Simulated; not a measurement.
# Cu2Zn2, LDA +U: a self-consistent calculation at fixed positions

Program: an electronic-structure code (development build), plane waves with its own PAW datasets. The cell matches entry 9008814 of the Crystallography Open Database, at 1.029 times its volume per atom.

## Input

Lengths are in Å, energies in eV and positions fractional. Keys for the starting density, mixing and convergence are left out.

```yaml
crystal:
  lattice:
    - [2.97339593, 2.97339593, 0.0]
    - [0.0, 2.97339593, 2.97339593]
    - [2.97339593, 0.0, 2.97339593]
  atoms:
    - { symbol: Cu, position: [0.0, 0.0, 0.0], spin: 1, spin_axis: [0.54668, -0.37872, 0.7468] }
    - { symbol: Cu, position: [0.5, 0.5, 0.5], spin: 1, spin_axis: [0.33238, 0.93019, -0.15583] }
    - { symbol: Zn, position: [0.25, 0.25, 0.25] }
    - { symbol: Zn, position: [0.75, 0.75, 0.75] }
kpoints:
  mp_grid: { grid: [5, 5, 5], shift: [0.0, 0.0, 0.0] }
magnetization:
  noncollinear: true
  spin_orbit: false
scf:
  occupations: { method: gaussian, width: 0.0124 }
hamiltonian:
  pseudopotentials: { kind: paw }
  xc: lda
  hubbard:
    projectors: all-electron-ortho-atomic
    sites: [{ species: Cu, l: d, u_eff: 1.05 }]
basis:
  ecutwfc: 420
```

## Result

- Free energy: -19603.9436 eV per cell, -4900.9859 eV per atom (its zero depends on the PAW datasets)
- Energy extrapolated to zero smearing: -19603.9436 eV per cell
- Valence electrons: 62
- k-points at the start of the run: 63
- Spin: spinor wavefunctions
- Total spin moment of the cell: about (0.1, 0.1, 0.1) μB

Electrons near each atom are the smooth valence density's integral over a sphere (radii in Å: Cu 1.40, Zn 1.40). The spheres may overlap, only waves up to 11 Å⁻¹ are summed, and the values aren't ionic charges. The spin moments are the program's own, under a smooth weight round each atom that overlaps its neighbours', so an atom can show some of a neighbour's spin and they needn't add up to the total.

| Atom | Electrons | Spin moment (x, y, z), μB |
|---|---|---|
| Cu 1 | 18.79 | 0.03, 0.02, 0.02 |
| Cu 2 | 18.79 | 0.03, 0.02, 0.02 |
| Zn 3 | 11.59 | 0.02, 0.01, 0.01 |
| Zn 4 | 11.59 | 0.02, 0.01, 0.01 |

Eigenvalues of the Hubbard occupation matrices (spin and orbital together):

- Cu 1 3d: 0.98 0.98 0.98 0.98 0.98 0.98 0.99 0.99 0.99 0.99
- Cu 2 3d: 0.98 0.98 0.98 0.98 0.98 0.98 0.99 0.99 0.99 0.99

Long-wave Fourier components of the smooth valence density, as its integral over the cell times exp(-iG·r), in electrons:

| h k l | d, Å | Re | Im |
|---|---|---|---|
| 0 1 1 | 2.973 | 12.2 | 0.00 |
| 1 0 1 | 2.973 | 12.2 | 0.00 |
| 1 1 0 | 2.973 | 12.2 | 0.00 |
| 0 1 -1 | 2.103 | 36.8 | 0.00 |
| 1 0 -1 | 2.103 | 36.8 | 0.00 |
| 1 1 2 | 2.103 | 36.8 | 0.00 |
| 1 2 1 | 2.103 | 36.8 | 0.00 |
| 1 -1 0 | 2.103 | 36.8 | 0.00 |
| 2 1 1 | 2.103 | 36.8 | 0.00 |
| 0 0 2 | 1.717 | 8.77 | 0.00 |
| 0 2 0 | 1.717 | 8.77 | 0.00 |
| 2 0 0 | 1.717 | 8.77 | 0.00 |
| 2 2 2 | 1.717 | 8.77 | 0.00 |
| 0 2 2 | 1.487 | 26.6 | 0.00 |

This state isn't known to be the ground state.
